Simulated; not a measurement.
# F6CoSn, BLYP +U: a self-consistent calculation at fixed positions

Program: an electronic-structure code (development build), plane waves with its own PAW datasets. The cell is a known structure type with other elements put in, then strained and with its atoms displaced. It was generated, and needn't be a real material.

## Input

Lengths are in Å, energies in eV and positions fractional. Keys for the starting density, mixing and convergence are left out.

```yaml
crystal:
  lattice:
    - [5.21335, 0.064877, -0.072084]
    - [-2.55049, 4.526532, 0.060358]
    - [-2.652065, 1.512194, 4.734282]
  atoms:
    - { symbol: F, position: [0.416873, 0.962418, 0.278773] }
    - { symbol: F, position: [0.035958, 0.180483, 0.26497] }
    - { symbol: F, position: [0.836545, 0.599827, 0.278553] }
    - { symbol: F, position: [0.549543, 0.016925, 0.73882] }
    - { symbol: F, position: [0.992606, 0.788144, 0.772055] }
    - { symbol: F, position: [0.189295, 0.39803, 0.744165] }
    - { symbol: Co, position: [0.483039, 0.487801, 0.486142] }
    - { symbol: Sn, position: [0.001895, 0.016507, 0.984133] }
kpoints:
  mp_grid: { grid: [4, 4, 4], shift: [0.0, 0.5, 0.0] }
magnetization:
  spin_polarized: true
scf:
  occupations: { method: fermi_dirac }
hamiltonian:
  pseudopotentials: { kind: paw }
  xc: blyp
  hubbard:
    projectors: all-electron-ortho-atomic
    sites: [{ species: Co, l: d, u_eff: 2.3 }]
    double_counting: amf
basis:
  ecutwfc: 420
```

## Result

- Free energy: -16040.1895 eV per cell, -2005.0237 eV per atom (its zero depends on the PAW datasets)
- Energy extrapolated to zero smearing: -16040.1895 eV per cell
- Valence electrons: 73
- k-points at the start of the run: 32
- Spin: collinear
- Total spin moment of the cell: about 3.0 μB

Electrons near each atom are the smooth valence density's integral over a sphere (radii in Å: F 0.96, Co 1.39, Sn 1.40). The spheres may overlap, only waves up to 11 Å⁻¹ are summed, and the values aren't ionic charges. The spin moments are the program's own, from other spheres that don't overlap.

| Atom | Electrons | Spin moment, μB |
|---|---|---|
| F 1 | 6.68 | 0.03 |
| F 2 | 6.68 | 0.03 |
| F 3 | 6.67 | 0.03 |
| F 4 | 6.66 | 0.03 |
| F 5 | 6.67 | 0.02 |
| F 6 | 6.73 | 0.02 |
| Co 7 | 15.44 | 2.69 |
| Sn 8 | 12.65 | 0.00 |

Eigenvalues of the Hubbard occupation matrices (spin up; spin down):

- Co 7 3d: 1.00 1.00 1.00 1.00 1.00; 0.02 0.07 0.09 1.00 1.00

Long-wave Fourier components of the smooth valence density, as the integral over the cell of the density times exp(-iG·r), in electrons:

| h k l | d, Å | Re | Im |
|---|---|---|---|
| 0 0 1 | 4.689 | -6.63 | -0.12 |
| 1 0 0 | 4.325 | 2.67 | -4.38 |
| 0 1 0 | 4.322 | 2.41 | -0.94 |
| 1 -1 -1 | 4.302 | 1.60 | 1.74 |
| 1 0 -1 | 3.867 | 19.6 | 0.39 |
| 0 1 1 | 3.844 | 20.1 | 1.87 |
| 1 -1 0 | 3.727 | 18.4 | -0.49 |
| 1 -1 -2 | 2.805 | 19.3 | -1.61 |
| 0 1 -1 | 2.769 | 20.6 | -0.31 |
| 1 0 1 | 2.763 | 23.6 | 1.71 |
| 1 1 0 | 2.654 | 3.25 | 0.55 |
| 2 -1 -1 | 2.605 | 5.43 | 0.12 |
| 1 -2 -1 | 2.597 | 6.96 | 0.61 |
| 1 0 -2 | 2.416 | -8.87 | -0.53 |

This state isn't known to be the ground state.
